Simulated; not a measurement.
# LiBiCl6, HSE06: a self-consistent calculation at fixed positions

Program: an electronic-structure code (development build), plane waves with its own PAW datasets. The cell is a known structure type with other elements put in, at an estimated volume. It was generated, and needn't be a real material.

## Input

Lengths are in Å, energies in eV and positions fractional. Keys for the starting density, mixing and convergence are left out.

```yaml
crystal:
  lattice:
    - [6.350267, 0.0, 0.0]
    - [-3.175134, 5.499496, 0.0]
    - [0.0, -3.666326, 5.715767]
  atoms:
    - { symbol: Li, position: [0.5, 0.0, 0.5] }
    - { symbol: Bi, position: [0.0, 0.0, 0.0] }
    - { symbol: Cl, position: [0.399, 0.214, 0.24] }
    - { symbol: Cl, position: [0.026, 0.425, 0.24] }
    - { symbol: Cl, position: [0.815, 0.841, 0.24] }
    - { symbol: Cl, position: [0.601, 0.786, 0.76] }
    - { symbol: Cl, position: [0.974, 0.575, 0.76] }
    - { symbol: Cl, position: [0.185, 0.159, 0.76] }
kpoints:
  mp_grid: { grid: [2, 3, 2], shift: [0, 0, 0] }
magnetization:
  spin_polarized: false
scf:
  occupations: { method: fermi_dirac }
hamiltonian:
  pseudopotentials: { kind: paw }
  xc: hse06
basis:
  ecutwfc: 420
```

## Result

The hybrid ran on the mesh above. Its free energy and density were then corrected to a 4×4×3 mesh, by adding the change that a PBE run showed between the two meshes.

- Free energy: -19090.6218 eV per cell, -2386.3277 eV per atom (its zero depends on the PAW datasets)
- Valence electrons: 60
- k-points at the start of the run: 8
- Spin: not polarised

Electrons near each atom are the smooth valence density's integral over a sphere (radii in Å: Li 1.40, Bi 1.40, Cl 1.28). The spheres may overlap, only waves up to 11 Å⁻¹ are summed, and the values aren't ionic charges.

| Atom | Electrons |
|---|---|
| Li 1 | 2.19 |
| Bi 2 | 13.25 |
| Cl 3 | 6.30 |
| Cl 4 | 6.30 |
| Cl 5 | 6.30 |
| Cl 6 | 6.30 |
| Cl 7 | 6.30 |
| Cl 8 | 6.30 |

Long-wave Fourier components of the smooth valence density, as its integral over the cell times exp(-iG·r), in electrons:

| h k l | d, Å | Re | Im |
|---|---|---|---|
| 0 0 1 | 5.716 | 12.0 | 0.00 |
| 0 1 -1 | 5.237 | 15.8 | 0.00 |
| 1 0 0 | 5.237 | 15.8 | 0.00 |
| 1 -1 0 | 5.237 | 15.8 | 0.00 |
| 0 1 0 | 4.629 | 11.5 | 0.00 |
| 1 0 -1 | 4.629 | 11.5 | 0.00 |
| 1 -1 1 | 4.629 | 11.5 | 0.00 |
| 0 1 -2 | 3.381 | 11.9 | 0.00 |
| 1 0 1 | 3.381 | 11.9 | 0.00 |
| 1 -1 -1 | 3.381 | 11.9 | 0.00 |
| 0 1 1 | 2.910 | 1.60 | 0.00 |
| 1 0 -2 | 2.910 | 1.60 | 0.00 |
| 1 -1 2 | 2.910 | 1.60 | 0.00 |
| 0 0 2 | 2.858 | -10.3 | 0.00 |

This state isn't known to be the ground state.
